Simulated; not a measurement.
# Re4Te4Se3, r2SCAN: a self-consistent calculation at fixed positions

Program: an electronic-structure code (development build), plane waves with its own PAW datasets. The cell is a crystal's, with a point defect. It was generated, and needn't be a real material.

## Input

Lengths are in Å, energies in eV and positions fractional. Keys for the starting density, mixing and convergence are left out.

```yaml
crystal:
  lattice:
    - [0.00992, 5.175807, 5.328108]
    - [5.086714, -0.043997, 5.382025]
    - [5.006732, 5.149742, 0.035986]
  atoms:
    - { symbol: Re, position: [0.395917, 0.404175, 0.416114] }
    - { symbol: Re, position: [0.786398, 0.412141, 0.400691] }
    - { symbol: Re, position: [0.405311, 0.394669, 0.799379] }
    - { symbol: Re, position: [0.397603, 0.784495, 0.409291] }
    - { symbol: Te, position: [0.123907, 0.125842, 0.124488] }
    - { symbol: Te, position: [0.623581, 0.11968, 0.115089] }
    - { symbol: Te, position: [0.142759, 0.129651, 0.607173] }
    - { symbol: Te, position: [0.131321, 0.618518, 0.120395] }
    - { symbol: Se, position: [0.107256, 0.626374, 0.630976] }
    - { symbol: Se, position: [0.633368, 0.632482, 0.097999] }
    - { symbol: Se, position: [0.635911, 0.099165, 0.632592] }
kpoints:
  mp_grid: { grid: [3, 3, 3], shift: [0.0, 0.0, 0.5] }
magnetization:
  spin_polarized: false
scf:
  occupations: { method: fermi_dirac }
  lower_state_search: "off"
hamiltonian:
  pseudopotentials: { kind: paw }
  xc: r2scan
basis:
  ecutwfc: 500
```

## Result

- Free energy: -87935.9634 eV per cell, -7994.1785 eV per atom (its zero depends on the PAW datasets)
- Energy extrapolated to zero smearing: -87935.8631 eV per cell
- Valence electrons: 172
- k-points at the start of the run: 14
- Spin: not polarised

Electrons near each atom are the smooth valence density's integral over a sphere (radii in Å: Re 1.40, Te 1.40, Se 1.40). The spheres may overlap, only waves up to 11 Å⁻¹ are summed, and the values aren't ionic charges.

| Atom | Electrons |
|---|---|
| Re 1 | 13.86 |
| Re 2 | 13.54 |
| Re 3 | 13.68 |
| Re 4 | 13.64 |
| Te 5 | 14.07 |
| Te 6 | 14.05 |
| Te 7 | 14.08 |
| Te 8 | 14.09 |
| Se 9 | 15.47 |
| Se 10 | 15.27 |
| Se 11 | 15.27 |

Long-wave Fourier components of the smooth valence density, as its integral over the cell times exp(-iG·r), in electrons:

| h k l | d, Å | Re | Im |
|---|---|---|---|
| 0 1 0 | 6.055 | -17.7 | -16.6 |
| 1 1 1 | 5.985 | -38.6 | -2.47 |
| 1 0 0 | 5.972 | -17.9 | -18.4 |
| 0 0 1 | 5.929 | -16.5 | -15.2 |
| 1 1 0 | 5.336 | 10.0 | 14.4 |
| 1 0 1 | 5.184 | 11.7 | 13.4 |
| 0 1 1 | 5.041 | 13.3 | 12.8 |
| 0 1 -1 | 3.724 | -6.86 | 0.04 |
| 2 1 1 | 3.712 | 17.2 | -4.90 |
| 1 2 1 | 3.696 | 17.9 | -1.90 |
| 1 -1 0 | 3.639 | -6.26 | 0.94 |
| 1 0 -1 | 3.633 | -6.84 | 4.47 |
| 1 1 2 | 3.590 | 17.3 | 0.34 |
| 1 2 0 | 3.215 | -0.38 | -13.9 |

This state isn't known to be the ground state.
